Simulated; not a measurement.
# Ge2TbCu2, PBE +U: a self-consistent calculation at fixed positions

Program: an electronic-structure code (development build), plane waves with its own PAW datasets. The cell is a known structure type with other elements put in, at an estimated volume. It was generated, and needn't be a real material.

## Input

Lengths are in Å, energies in eV and positions fractional. Keys for the starting density, mixing and convergence are left out.

```yaml
crystal:
  lattice:
    - [0.0, 4.23074169, 0.0]
    - [4.23074169, 0.0, 0.0]
    - [2.11537085, 2.11537085, -5.02188051]
  atoms:
    - { symbol: Ge, position: [0.375, 0.375, 0.25] }
    - { symbol: Ge, position: [0.625, 0.625, 0.75] }
    - { symbol: Tb, position: [0.0, 0.0, 0.0] }
    - { symbol: Cu, position: [0.75, 0.25, 0.5] }
    - { symbol: Cu, position: [0.25, 0.75, 0.5] }
kpoints:
  mp_grid: { grid: [5, 5, 4], shift: [0.5, 0.5, 0.0] }
magnetization:
  spin_polarized: true
scf:
  occupations: { method: fermi_dirac }
hamiltonian:
  pseudopotentials: { kind: paw }
  xc: pbe
  hubbard: { projectors: atomic, sites: [{ species: Cu, l: d, u_eff: 2.53 }] }
basis:
  ecutwfc: 420
```

## Result

- Free energy: -31786.1455 eV per cell, -6357.2291 eV per atom (its zero depends on the PAW datasets)
- Energy extrapolated to zero smearing: -31786.0273 eV per cell
- Valence electrons: 85
- k-points at the start of the run: 33
- Spin: collinear
- Total spin moment of the cell: about 5.7 μB

Electrons near each atom are the smooth valence density's integral over a sphere (radii in Å: Ge 1.40, Tb 1.40, Cu 1.40). The spheres may overlap, only waves up to 11 Å⁻¹ are summed, and the values aren't ionic charges. The spin moments are the program's own, from other spheres that don't overlap.

| Atom | Electrons | Spin moment, μB |
|---|---|---|
| Ge 1 | 13.21 | -0.01 |
| Ge 2 | 13.21 | -0.01 |
| Tb 3 | 16.67 | 5.78 |
| Cu 4 | 18.78 | -0.01 |
| Cu 5 | 18.78 | -0.01 |

Long-wave Fourier components of the smooth valence density, as its integral over the cell times exp(-iG·r), in electrons:

| h k l | d, Å | Re | Im |
|---|---|---|---|
| 0 0 1 | 5.022 | -18.9 | 0.00 |
| 0 1 0 | 3.899 | -1.93 | 0.00 |
| 1 0 0 | 3.899 | -1.93 | 0.00 |
| 0 1 1 | 3.899 | -1.93 | 0.00 |
| 1 0 1 | 3.899 | -1.93 | 0.00 |
| 1 1 1 | 2.992 | 1.61 | 0.00 |
| 1 -1 0 | 2.992 | 1.60 | 0.00 |
| 0 1 2 | 2.625 | 22.9 | 0.00 |
| 0 1 -1 | 2.625 | 22.9 | 0.00 |
| 1 0 2 | 2.625 | 22.9 | 0.00 |
| 1 0 -1 | 2.625 | 22.9 | 0.00 |
| 1 1 2 | 2.570 | 37.0 | 0.00 |
| 1 -1 1 | 2.570 | 37.0 | 0.00 |
| 1 -1 -1 | 2.570 | 37.0 | 0.00 |

This state isn't known to be the ground state. An open f shell has many self-consistent states, and a run often ends in a higher one.
